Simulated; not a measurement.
# Cu2GeZnRu4, r2SCAN: a self-consistent calculation at fixed positions

Program: an electronic-structure code (development build), plane waves with its own PAW datasets. The cell is a known structure type with other elements put in, at an estimated volume. It was generated, and needn't be a real material.

## Input

Lengths are in Å, energies in eV and positions fractional. Keys for the starting density, mixing and convergence are left out.

```yaml
crystal:
  lattice:
    - [0.0, 4.932004, 0.0]
    - [4.932004, 0.0, 0.0]
    - [2.466002, 2.466002, -4.855006]
  atoms:
    - { symbol: Cu, position: [0.25, 0.75, 0.5] }
    - { symbol: Cu, position: [0.75, 0.25, 0.5] }
    - { symbol: Ge, position: [0.5, 0.5, 0.0] }
    - { symbol: Zn, position: [0.0, 0.0, 0.0] }
    - { symbol: Ru, position: [0.3794, 0.3794, 0.7526] }
    - { symbol: Ru, position: [0.6206, 0.132, 0.2474] }
    - { symbol: Ru, position: [0.868, 0.868, 0.7526] }
    - { symbol: Ru, position: [0.132, 0.6206, 0.2474] }
kpoints:
  mp_grid: { grid: [4, 4, 4], shift: [0.0, 0.0, 0.0] }
magnetization:
  spin_polarized: false
scf:
  occupations: { method: fermi_dirac, width: 0.0275 }
  lower_state_search: "off"
hamiltonian:
  pseudopotentials: { kind: paw }
  xc: r2scan
basis:
  ecutwfc: 500
```

## Result

- Free energy: -44436.0273 eV per cell, -5554.5034 eV per atom (its zero depends on the PAW datasets)
- Energy extrapolated to zero smearing: -44436.0115 eV per cell
- Valence electrons: 128
- k-points at the start of the run: 13
- Spin: not polarised

Electrons near each atom are the smooth valence density's integral over a sphere (radii in Å: Cu 1.40, Ge 1.40, Zn 1.40, Ru 1.40). The spheres may overlap, only waves up to 11 Å⁻¹ are summed, and the values aren't ionic charges.

| Atom | Electrons |
|---|---|
| Cu 1 | 19.99 |
| Cu 2 | 19.99 |
| Ge 3 | 15.10 |
| Zn 4 | 12.80 |
| Ru 5 | 15.93 |
| Ru 6 | 15.93 |
| Ru 7 | 15.93 |
| Ru 8 | 15.93 |

Long-wave Fourier components of the smooth valence density, as its integral over the cell times exp(-iG·r), in electrons:

| h k l | d, Å | Re | Im |
|---|---|---|---|
| 0 0 1 | 4.855 | -10.8 | 0.00 |
| 0 1 0 | 4.397 | -2.87 | 0.00 |
| 0 1 1 | 4.397 | -2.87 | 0.00 |
| 1 0 0 | 4.397 | -2.87 | 0.00 |
| 1 0 1 | 4.397 | -2.87 | 0.00 |
| 1 1 1 | 3.487 | -11.2 | 0.00 |
| 1 -1 0 | 3.487 | -11.2 | 0.00 |
| 1 1 0 | 2.832 | 45.8 | 36.6 |
| 1 1 2 | 2.832 | 45.8 | -36.6 |
| 1 -1 1 | 2.832 | 45.8 | 36.6 |
| 1 -1 -1 | 2.832 | 45.8 | -36.6 |
| 0 1 2 | 2.706 | -0.30 | 0.00 |
| 0 1 -1 | 2.706 | -0.30 | 0.00 |
| 1 0 2 | 2.706 | -0.30 | 0.00 |

This state isn't known to be the ground state.
